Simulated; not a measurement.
# Cl6Cs2, PBE: a self-consistent calculation at fixed positions

Program: an electronic-structure code (development build), plane waves with its own PAW datasets. The cell is disordered. It was generated, and needn't be a real material.

## Input

Lengths are in Å, energies in eV and positions fractional. Keys for the starting density, mixing and convergence are left out.

```yaml
crystal:
  lattice:
    - [5.217124, -0.623913, 0.172169]
    - [0.997973, 6.832178, -0.139506]
    - [-0.427831, -0.443932, 6.996816]
  atoms:
    - { symbol: Cl, position: [0.677073, 0.907998, 0.691977] }
    - { symbol: Cl, position: [0.298373, 0.291436, 0.317045] }
    - { symbol: Cl, position: [0.275344, 0.063288, 0.837054] }
    - { symbol: Cl, position: [0.670156, 0.471169, 0.451446] }
    - { symbol: Cl, position: [0.592742, 0.358201, 0.04808] }
    - { symbol: Cl, position: [0.357013, 0.634175, 0.231486] }
    - { symbol: Cs, position: [0.844536, 0.951072, 0.226525] }
    - { symbol: Cs, position: [0.167239, 0.57266, 0.755955] }
kpoints:
  mp_grid: { grid: [4, 3, 3], shift: [0.0, 0.0, 0.0] }
magnetization:
  spin_polarized: false
scf:
  occupations: { method: fermi_dirac }
  lower_state_search: "off"
hamiltonian:
  pseudopotentials: { kind: paw }
  xc: pbe
basis:
  ecutwfc: 420
```

## Result

- Free energy: -17821.5651 eV per cell, -2227.6956 eV per atom (its zero depends on the PAW datasets)
- Energy extrapolated to zero smearing: -17821.3554 eV per cell
- Valence electrons: 60
- k-points at the start of the run: 19
- Spin: not polarised

Electrons near each atom are the smooth valence density's integral over a sphere (radii in Å: Cl 1.28, Cs 1.40). The spheres may overlap, only waves up to 11 Å⁻¹ are summed, and the values aren't ionic charges.

| Atom | Electrons |
|---|---|
| Cl 1 | 6.05 |
| Cl 2 | 6.10 |
| Cl 3 | 6.03 |
| Cl 4 | 6.09 |
| Cl 5 | 6.09 |
| Cl 6 | 6.15 |
| Cs 7 | 6.69 |
| Cs 8 | 6.70 |

Long-wave Fourier components of the smooth valence density, as its integral over the cell times exp(-iG·r), in electrons:

| h k l | d, Å | Re | Im |
|---|---|---|---|
| 0 0 1 | 6.993 | 0.50 | -4.24 |
| 0 1 0 | 6.875 | -4.34 | -1.06 |
| 1 0 0 | 5.255 | -9.54 | -2.46 |
| 0 1 -1 | 5.142 | 7.79 | -7.75 |
| 0 1 1 | 4.694 | -0.47 | 3.21 |
| 1 0 -1 | 4.238 | -2.92 | -7.07 |
| 1 1 0 | 4.223 | 2.75 | 8.46 |
| 1 0 1 | 4.165 | 1.76 | -0.53 |
| 1 -1 0 | 4.128 | 7.42 | 1.01 |
| 1 1 -1 | 3.733 | 1.24 | 11.7 |
| 1 -1 1 | 3.620 | -0.68 | -11.6 |
| 1 1 1 | 3.507 | 6.03 | -7.79 |
| 0 0 2 | 3.497 | -12.6 | 2.15 |
| 1 -1 -1 | 3.494 | -3.32 | 5.46 |

This state isn't known to be the ground state.
